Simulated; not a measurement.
# Y2Ho2F8, r2SCAN: a self-consistent calculation at fixed positions

Program: an electronic-structure code (development build), plane waves with its own PAW datasets. The cell is a known structure type with other elements put in, then strained and with its atoms displaced. It was generated, and needn't be a real material.

## Input

Lengths are in Å, energies in eV and positions fractional. Keys for the starting density, mixing and convergence are left out.

```yaml
crystal:
  lattice:
    - [0.006014, 5.38768, 0.004425]
    - [5.439537, 0.006014, -0.015627]
    - [2.739027, 2.692244, -5.521973]
  atoms:
    - { symbol: "Y", position: [0.871794, 0.629811, 0.747823] }
    - { symbol: "Y", position: [0.133267, 0.379702, 0.244535] }
    - { symbol: Ho, position: [0.370291, 0.129169, 0.751621] }
    - { symbol: Ho, position: [0.619642, 0.870098, 0.247554] }
    - { symbol: F, position: [0.131389, 0.761261, 0.904647] }
    - { symbol: F, position: [0.261447, 0.962565, 0.41025] }
    - { symbol: F, position: [0.456221, 0.329342, 0.903148] }
    - { symbol: F, position: [0.820825, 0.632708, 0.413162] }
    - { symbol: F, position: [0.86725, 0.237436, 0.091205] }
    - { symbol: F, position: [0.743688, 0.040621, 0.587539] }
    - { symbol: F, position: [0.552532, 0.672287, 0.088055] }
    - { symbol: F, position: [0.176313, 0.373947, 0.587101] }
kpoints:
  mp_grid: { grid: [4, 4, 3], shift: [0.5, 0.5, 0.5] }
magnetization:
  spin_polarized: false
scf:
  occupations: { method: fermi_dirac }
  lower_state_search: standard
hamiltonian:
  pseudopotentials: { kind: paw }
  xc: r2scan
basis:
  ecutwfc: 500
```

## Result

- Free energy: -36870.3388 eV per cell, -3072.5282 eV per atom (its zero depends on the PAW datasets)
- Energy extrapolated to zero smearing: -36869.9856 eV per cell
- Valence electrons: 120
- k-points at the start of the run: 24
- Spin: not polarised

Electrons near each atom are the smooth valence density's integral over a sphere (radii in Å: Y 1.40, Ho 1.40, F 0.96). The spheres may overlap, only waves up to 11 Å⁻¹ are summed, and the values aren't ionic charges.

| Atom | Electrons |
|---|---|
| Y 1 | 8.90 |
| Y 2 | 8.89 |
| Ho 3 | 19.88 |
| Ho 4 | 19.91 |
| F 5 | 6.83 |
| F 6 | 6.84 |
| F 7 | 6.86 |
| F 8 | 6.84 |
| F 9 | 6.82 |
| F 10 | 6.82 |
| F 11 | 6.86 |
| F 12 | 6.85 |

Long-wave Fourier components of the smooth valence density, as its integral over the cell times exp(-iG·r), in electrons:

| h k l | d, Å | Re | Im |
|---|---|---|---|
| 0 0 1 | 5.516 | 0.19 | 0.35 |
| 0 1 1 | 4.890 | 12.7 | -0.13 |
| 0 1 0 | 4.867 | 11.4 | 0.49 |
| 1 0 0 | 4.844 | -12.6 | -0.53 |
| 1 0 1 | 4.838 | 12.2 | 0.99 |
| 1 1 1 | 3.832 | -2.08 | 0.08 |
| 1 -1 0 | 3.824 | 2.28 | -0.03 |
| 1 1 2 | 3.151 | 35.9 | 0.69 |
| 1 -1 -1 | 3.150 | -37.3 | -0.70 |
| 1 1 0 | 3.143 | -36.9 | -0.39 |
| 1 -1 1 | 3.135 | 36.6 | 1.10 |
| 0 1 2 | 3.055 | -22.4 | 0.29 |
| 1 0 -1 | 3.040 | -23.6 | -0.57 |
| 0 1 -1 | 3.038 | -23.5 | -0.01 |

This state isn't known to be the ground state.
